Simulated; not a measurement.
# CsAl2Sb2, r2SCAN: a self-consistent calculation at fixed positions

Program: an electronic-structure code (development build), plane waves with its own PAW datasets. The cell is a known structure type with other elements put in, at an estimated volume. It was generated, and needn't be a real material.

## Input

Lengths are in Å, energies in eV and positions fractional. Keys for the starting density, mixing and convergence are left out.

```yaml
crystal:
  lattice:
    - [4.869547, 0.0, 0.0]
    - [-2.434773, 4.217156, 0.0]
    - [0.0, 0.0, 7.653622]
  atoms:
    - { symbol: Cs, position: [0.0, 0.0, 0.0] }
    - { symbol: Al, position: [0.3333, 0.6667, 0.6438] }
    - { symbol: Al, position: [0.6667, 0.3333, 0.3562] }
    - { symbol: Sb, position: [0.3333, 0.6667, 0.2585] }
    - { symbol: Sb, position: [0.6667, 0.3333, 0.7415] }
kpoints:
  mp_grid: { grid: [4, 4, 3], shift: [0.0, 0.0, 0.5] }
magnetization:
  spin_polarized: false
scf:
  occupations: { method: gaussian, width: 0.0101 }
  lower_state_search: "off"
hamiltonian:
  pseudopotentials: { kind: paw }
  xc: r2scan
basis:
  ecutwfc: 500
```

## Result

- Free energy: -19765.5300 eV per cell, -3953.1060 eV per atom (its zero depends on the PAW datasets)
- Energy extrapolated to zero smearing: -19765.5297 eV per cell
- Valence electrons: 45
- k-points at the start of the run: 17
- Spin: not polarised

Electrons near each atom are the smooth valence density's integral over a sphere (radii in Å: Cs 1.40, Al 1.40, Sb 1.40). The spheres may overlap, only waves up to 11 Å⁻¹ are summed, and the values aren't ionic charges.

| Atom | Electrons |
|---|---|
| Cs 1 | 6.76 |
| Al 2 | 1.75 |
| Al 3 | 1.75 |
| Sb 4 | 13.16 |
| Sb 5 | 13.16 |

Long-wave Fourier components of the smooth valence density, as its integral over the cell times exp(-iG·r), in electrons:

| h k l | d, Å | Re | Im |
|---|---|---|---|
| 0 0 1 | 7.654 | 3.07 | 0.00 |
| 0 1 0 | 4.217 | -7.49 | 0.00 |
| 1 0 0 | 4.217 | -7.49 | 0.00 |
| 1 -1 0 | 4.217 | -7.50 | 0.00 |
| 0 0 2 | 3.827 | -17.1 | 0.00 |
| 0 1 1 | 3.694 | 22.1 | 0.00 |
| 0 1 -1 | 3.694 | -11.4 | 0.00 |
| 1 0 1 | 3.694 | -11.4 | 0.00 |
| 1 0 -1 | 3.694 | 22.1 | 0.00 |
| 1 -1 1 | 3.694 | 22.1 | 0.00 |
| 1 -1 -1 | 3.694 | -11.4 | 0.00 |
| 0 1 2 | 2.834 | 10.1 | 0.00 |
| 0 1 -2 | 2.834 | 12.1 | 0.00 |
| 1 0 2 | 2.834 | 12.1 | 0.00 |

This state isn't known to be the ground state.
